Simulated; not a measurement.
# K2CuO2Cl2, PBE: a self-consistent calculation at fixed positions

Program: an electronic-structure code (development build), plane waves with its own PAW datasets. The cell is a known structure type with other elements put in, at an estimated volume. It was generated, and needn't be a real material.

## Input

Lengths are in Å, energies in eV and positions fractional. Keys for the starting density, mixing and convergence are left out.

```yaml
crystal:
  lattice:
    - [0.0, 4.13175, 0.0]
    - [4.13175, 0.0, 0.0]
    - [2.065875, 2.065875, -8.11694]
  atoms:
    - { symbol: K, position: [0.3922, 0.3922, 0.2156] }
    - { symbol: K, position: [0.6078, 0.6078, 0.7844] }
    - { symbol: Cu, position: [0.0, 0.0, 0.0] }
    - { symbol: O, position: [0.5, 0.0, 0.0] }
    - { symbol: O, position: [0.0, 0.5, 0.0] }
    - { symbol: Cl, position: [0.1832, 0.1832, 0.6336] }
    - { symbol: Cl, position: [0.8168, 0.8168, 0.3664] }
kpoints:
  mp_grid: { grid: [5, 5, 3], shift: [0.0, 0.0, 0.5] }
magnetization:
  spin_polarized: false
scf:
  occupations: { method: cold, width: 0.0882 }
  lower_state_search: "off"
hamiltonian:
  pseudopotentials: { kind: paw }
  xc: pbe
basis:
  ecutwfc: 420
```

## Result

- Free energy: -12995.1599 eV per cell, -1856.4514 eV per atom (its zero depends on the PAW datasets)
- Energy extrapolated to zero smearing: -12995.1621 eV per cell
- Valence electrons: 63
- k-points at the start of the run: 24
- Spin: not polarised

Electrons near each atom are the smooth valence density's integral over a sphere (radii in Å: K 1.40, Cu 1.40, O 0.95, Cl 1.28). The spheres may overlap, only waves up to 11 Å⁻¹ are summed, and the values aren't ionic charges.

| Atom | Electrons |
|---|---|
| K 1 | 7.89 |
| K 2 | 7.89 |
| Cu 3 | 18.34 |
| O 4 | 5.45 |
| O 5 | 5.45 |
| Cl 6 | 6.09 |
| Cl 7 | 6.09 |

Long-wave Fourier components of the smooth valence density, as its integral over the cell times exp(-iG·r), in electrons:

| h k l | d, Å | Re | Im |
|---|---|---|---|
| 0 0 1 | 8.117 | 24.6 | 0.00 |
| 0 0 2 | 4.059 | 13.7 | 0.00 |
| 0 1 0 | 4.004 | 10.0 | 0.00 |
| 0 1 1 | 4.004 | 10.0 | 0.00 |
| 1 0 0 | 4.004 | 10.0 | 0.00 |
| 1 0 1 | 4.004 | 10.0 | 0.00 |
| 0 1 2 | 3.284 | 12.2 | 0.00 |
| 0 1 -1 | 3.284 | 12.2 | 0.00 |
| 1 0 2 | 3.284 | 12.2 | 0.00 |
| 1 0 -1 | 3.284 | 12.2 | 0.00 |
| 1 1 1 | 2.922 | 22.0 | 0.00 |
| 1 -1 0 | 2.922 | 22.0 | 0.00 |
| 1 1 0 | 2.749 | 3.48 | 0.00 |
| 1 1 2 | 2.749 | 3.48 | 0.00 |

This state isn't known to be the ground state.
